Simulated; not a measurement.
# Rb4Mn2Na2O8, PBE: a self-consistent calculation at fixed positions

Program: an electronic-structure code (development build), plane waves with its own PAW datasets. The cell is strained, with displaced atoms. It was generated, and needn't be a real material.

## Input

Lengths are in Å, energies in eV and positions fractional. Keys for the starting density, mixing and convergence are left out.

```yaml
crystal:
  lattice:
    - [5.865504, 0.120675, 0.048168]
    - [0.122193, 5.944457, -0.143912]
    - [-0.240992, -0.197408, 7.631356]
  atoms:
    - { symbol: Rb, position: [0.320145, 0.240749, 0.499349] }
    - { symbol: Rb, position: [0.704234, 0.762203, 0.500918] }
    - { symbol: Rb, position: [0.856213, 0.250946, 0.812514] }
    - { symbol: Rb, position: [0.14825, 0.758342, 0.168154] }
    - { symbol: Mn, position: [0.790221, 0.23519, 0.266138] }
    - { symbol: Mn, position: [0.225363, 0.747987, 0.74346] }
    - { symbol: Na, position: [0.371694, 0.265165, 0.020734] }
    - { symbol: Na, position: [0.6304, 0.760479, 0.968249] }
    - { symbol: O, position: [0.825109, 0.246425, 0.481009] }
    - { symbol: O, position: [0.184888, 0.754121, 0.541875] }
    - { symbol: O, position: [0.046918, 0.255704, 0.161723] }
    - { symbol: O, position: [0.944937, 0.752906, 0.814411] }
    - { symbol: O, position: [0.655625, 0.023932, 0.174135] }
    - { symbol: O, position: [0.371488, 0.499785, 0.831764] }
    - { symbol: O, position: [0.358042, 0.994231, 0.825985] }
    - { symbol: O, position: [0.635706, 0.498756, 0.16518] }
kpoints:
  mp_grid: { grid: [3, 3, 3], shift: [0.5, 0.5, 0.5] }
magnetization:
  spin_polarized: false
scf:
  occupations: { method: fermi_dirac }
  lower_state_search: "off"
hamiltonian:
  pseudopotentials: { kind: paw }
  xc: pbe
basis:
  ecutwfc: 420
```

## Result

- Free energy: -28384.0851 eV per cell, -1774.0053 eV per atom (its zero depends on the PAW datasets)
- Energy extrapolated to zero smearing: -28383.8385 eV per cell
- Valence electrons: 132
- k-points at the start of the run: 14
- Spin: not polarised

Electrons near each atom are the smooth valence density's integral over a sphere (radii in Å: Rb 1.40, Mn 1.40, Na 1.40, O 0.95). The spheres may overlap, only waves up to 11 Å⁻¹ are summed, and the values aren't ionic charges.

| Atom | Electrons |
|---|---|
| Rb 1 | 7.49 |
| Rb 2 | 7.50 |
| Rb 3 | 7.51 |
| Rb 4 | 7.48 |
| Mn 5 | 17.00 |
| Mn 6 | 17.15 |
| Na 7 | 8.71 |
| Na 8 | 8.61 |
| O 9 | 5.72 |
| O 10 | 5.81 |
| O 11 | 5.64 |
| O 12 | 5.65 |
| O 13 | 5.73 |
| O 14 | 5.61 |
| O 15 | 5.63 |
| O 16 | 5.53 |

Long-wave Fourier components of the smooth valence density, as its integral over the cell times exp(-iG·r), in electrons:

| h k l | d, Å | Re | Im |
|---|---|---|---|
| 0 0 1 | 7.626 | 11.2 | 2.36 |
| 0 1 0 | 5.935 | 2.09 | -0.70 |
| 1 0 0 | 5.861 | -0.99 | 0.72 |
| 0 1 -1 | 4.801 | 27.0 | 1.57 |
| 1 0 -1 | 4.697 | -36.6 | -0.34 |
| 1 0 1 | 4.599 | 17.5 | -2.64 |
| 0 1 1 | 4.575 | -30.5 | -0.58 |
| 1 1 0 | 4.256 | 19.3 | 1.60 |
| 1 -1 0 | 4.090 | -16.4 | 2.43 |
| 0 0 2 | 3.813 | -12.4 | -0.79 |
| 1 1 -1 | 3.800 | -2.79 | 0.72 |
| 1 1 1 | 3.637 | -12.2 | -0.37 |
| 1 -1 1 | 3.633 | 17.0 | 0.25 |
| 1 -1 -1 | 3.576 | 2.13 | 1.25 |

This state isn't known to be the ground state.
